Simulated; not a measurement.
# F12Mg2Pd2, r2SCAN +U: a self-consistent calculation at fixed positions

Program: an electronic-structure code (development build), plane waves with its own PAW datasets. The cell is strained, with displaced atoms. It was generated, and needn't be a real material.

## Input

Lengths are in Å, energies in eV and positions fractional. Keys for the starting density, mixing and convergence are left out.

```yaml
crystal:
  lattice:
    - [7.53403, 3.971232, -0.114182]
    - [-2.634268, 4.184144, 0.123201]
    - [-0.04563, -2.687416, 4.370295]
  atoms:
    - { symbol: F, position: [0.130263, 0.741609, 0.784789] }
    - { symbol: F, position: [0.632475, 0.254129, 0.751996] }
    - { symbol: F, position: [0.466576, 0.673828, 0.779548] }
    - { symbol: F, position: [0.960743, 0.197754, 0.795887] }
    - { symbol: F, position: [0.329283, 0.205007, 0.789664] }
    - { symbol: F, position: [0.813241, 0.699009, 0.774841] }
    - { symbol: F, position: [0.392032, 0.786553, 0.312094] }
    - { symbol: F, position: [0.873619, 0.263003, 0.221172] }
    - { symbol: F, position: [0.062005, 0.819283, 0.239206] }
    - { symbol: F, position: [0.554609, 0.31706, 0.227036] }
    - { symbol: F, position: [0.198757, 0.250418, 0.208022] }
    - { symbol: F, position: [0.676215, 0.780175, 0.193344] }
    - { symbol: Mg, position: [0.248962, 0.709074, 0.504755] }
    - { symbol: Mg, position: [0.768597, 0.268906, 0.527589] }
    - { symbol: Pd, position: [0.01999, 0.989325, 0.018825] }
    - { symbol: Pd, position: [0.49746, 0.489908, 0.981359] }
kpoints:
  mp_grid: { grid: [3, 4, 4], shift: [0.5, 0.5, 0.0] }
magnetization:
  spin_polarized: false
scf:
  occupations: { method: fermi_dirac, width: 0.0873 }
  lower_state_search: "off"
hamiltonian:
  pseudopotentials: { kind: paw }
  xc: r2scan
  hubbard:
    projectors: all-electron-ortho-atomic
    sites: [{ species: Pd, l: d, u_eff: 1.61 }]
basis:
  ecutwfc: 500
```

## Result

- Free energy: -27535.4917 eV per cell, -1720.9682 eV per atom (its zero depends on the PAW datasets)
- Energy extrapolated to zero smearing: -27535.4916 eV per cell
- Valence electrons: 140
- k-points at the start of the run: 24
- Spin: not polarised

Electrons near each atom are the smooth valence density's integral over a sphere (radii in Å: F 0.96, Mg 1.40, Pd 1.40). The spheres may overlap, only waves up to 11 Å⁻¹ are summed, and the values aren't ionic charges.

| Atom | Electrons |
|---|---|
| F 1 | 6.81 |
| F 2 | 6.75 |
| F 3 | 7.02 |
| F 4 | 6.82 |
| F 5 | 6.95 |
| F 6 | 6.78 |
| F 7 | 6.71 |
| F 8 | 6.70 |
| F 9 | 6.97 |
| F 10 | 6.84 |
| F 11 | 6.94 |
| F 12 | 6.87 |
| Mg 13 | 9.65 |
| Mg 14 | 9.79 |
| Pd 15 | 19.62 |
| Pd 16 | 20.02 |

Eigenvalues of the Hubbard occupation matrices (for one spin):

- Pd 15 4d: 0.46 0.46 0.98 0.98 0.98
- Pd 16 4d: 0.46 0.46 0.97 0.98 0.98

Long-wave Fourier components of the smooth valence density, as the integral over the cell of the density times exp(-iG·r), in electrons:

| h k l | d, Å | Re | Im |
|---|---|---|---|
| 1 0 0 | 8.027 | -1.25 | -1.72 |
| 1 0 -1 | 4.538 | 3.91 | 2.67 |
| 0 0 1 | 4.408 | 22.8 | 2.05 |
| 0 1 0 | 4.392 | -2.40 | -0.91 |
| 1 -1 0 | 4.253 | 15.6 | -4.80 |
| 0 1 -1 | 4.213 | 1.63 | 3.87 |
| 2 0 0 | 4.014 | 15.2 | -3.05 |
| 1 1 -1 | 3.907 | 13.6 | -1.19 |
| 2 0 -1 | 3.612 | 46.1 | -5.94 |
| 1 -1 1 | 3.576 | 49.4 | -6.20 |
| 1 1 0 | 3.547 | 46.9 | -4.28 |
| 1 0 1 | 3.421 | -0.22 | -2.43 |
| 2 -1 0 | 3.338 | -3.32 | -4.83 |
| 2 1 -1 | 3.076 | -0.60 | -1.57 |

This state isn't known to be the ground state.
